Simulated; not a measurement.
# Hg2Cd4As6, r2SCAN: a self-consistent calculation at fixed positions

Program: an electronic-structure code (development build), plane waves with its own PAW datasets. The cell is a known structure type with other elements put in, at an estimated volume. It was generated, and needn't be a real material.

## Input

Lengths are in Å, energies in eV and positions fractional. Keys for the starting density, mixing and convergence are left out.

```yaml
crystal:
  lattice:
    - [4.002912, 4.552388, 0.0]
    - [4.002912, -4.552388, 0.0]
    - [1.394661, 0.0, -7.41651]
  atoms:
    - { symbol: Hg, position: [0.61712, 0.87028, 0.9659] }
    - { symbol: Hg, position: [0.87028, 0.61712, 0.4659] }
    - { symbol: Cd, position: [0.1451, 0.8549, 0.0] }
    - { symbol: Cd, position: [0.8549, 0.1451, 0.5] }
    - { symbol: Cd, position: [0.6339, 0.3475, 0.9193] }
    - { symbol: Cd, position: [0.3475, 0.6339, 0.4193] }
    - { symbol: As, position: [0.1682, 0.0724, 0.6824] }
    - { symbol: As, position: [0.0724, 0.1682, 0.1824] }
    - { symbol: As, position: [0.0323, 0.4513, 0.961] }
    - { symbol: As, position: [0.4513, 0.0323, 0.461] }
    - { symbol: As, position: [0.4162, 0.3224, 0.2427] }
    - { symbol: As, position: [0.3224, 0.4162, 0.7427] }
kpoints:
  mp_grid: { grid: [3, 3, 3], shift: [0.5, 0.5, 0.5] }
magnetization:
  spin_polarized: false
scf:
  occupations: { method: cold, width: 0.0201 }
  lower_state_search: "off"
hamiltonian:
  pseudopotentials: { kind: paw }
  xc: r2scan
basis:
  ecutwfc: 500
```

## Result

- Free energy: -89914.2008 eV per cell, -7492.8501 eV per atom (its zero depends on the PAW datasets)
- Energy extrapolated to zero smearing: -89914.2009 eV per cell
- Valence electrons: 210
- k-points at the start of the run: 10
- Spin: not polarised

Electrons near each atom are the smooth valence density's integral over a sphere (radii in Å: Hg 1.40, Cd 1.40, As 1.40). The spheres may overlap, only waves up to 11 Å⁻¹ are summed, and the values aren't ionic charges.

| Atom | Electrons |
|---|---|
| Hg 1 | 18.58 |
| Hg 2 | 18.58 |
| Cd 3 | 18.93 |
| Cd 4 | 18.93 |
| Cd 5 | 18.94 |
| Cd 6 | 18.94 |
| As 7 | 14.43 |
| As 8 | 14.43 |
| As 9 | 14.44 |
| As 10 | 14.44 |
| As 11 | 14.43 |
| As 12 | 14.43 |

Long-wave Fourier components of the smooth valence density, as its integral over the cell times exp(-iG·r), in electrons:

| h k l | d, Å | Re | Im |
|---|---|---|---|
| 0 1 0 | 5.953 | 0.23 | -19.6 |
| 1 0 0 | 5.953 | 0.23 | -19.6 |
| 0 1 1 | 4.996 | 1.85 | 0.00 |
| 1 0 1 | 4.996 | -1.85 | 0.00 |
| 1 -1 0 | 4.552 | 2.87 | 0.00 |
| 0 1 -1 | 4.355 | -4.11 | 1.64 |
| 1 0 -1 | 4.355 | 4.11 | -1.64 |
| 1 1 0 | 3.934 | 8.96 | -1.14 |
| 1 -1 1 | 3.880 | 4.69 | -11.6 |
| 1 -1 -1 | 3.880 | -4.69 | -11.6 |
| 0 0 2 | 3.708 | 55.3 | 29.4 |
| 0 1 2 | 3.366 | -4.63 | 11.1 |
| 1 0 2 | 3.366 | -4.63 | 11.1 |
| 1 1 2 | 2.988 | -12.7 | -6.52 |

This state isn't known to be the ground state.
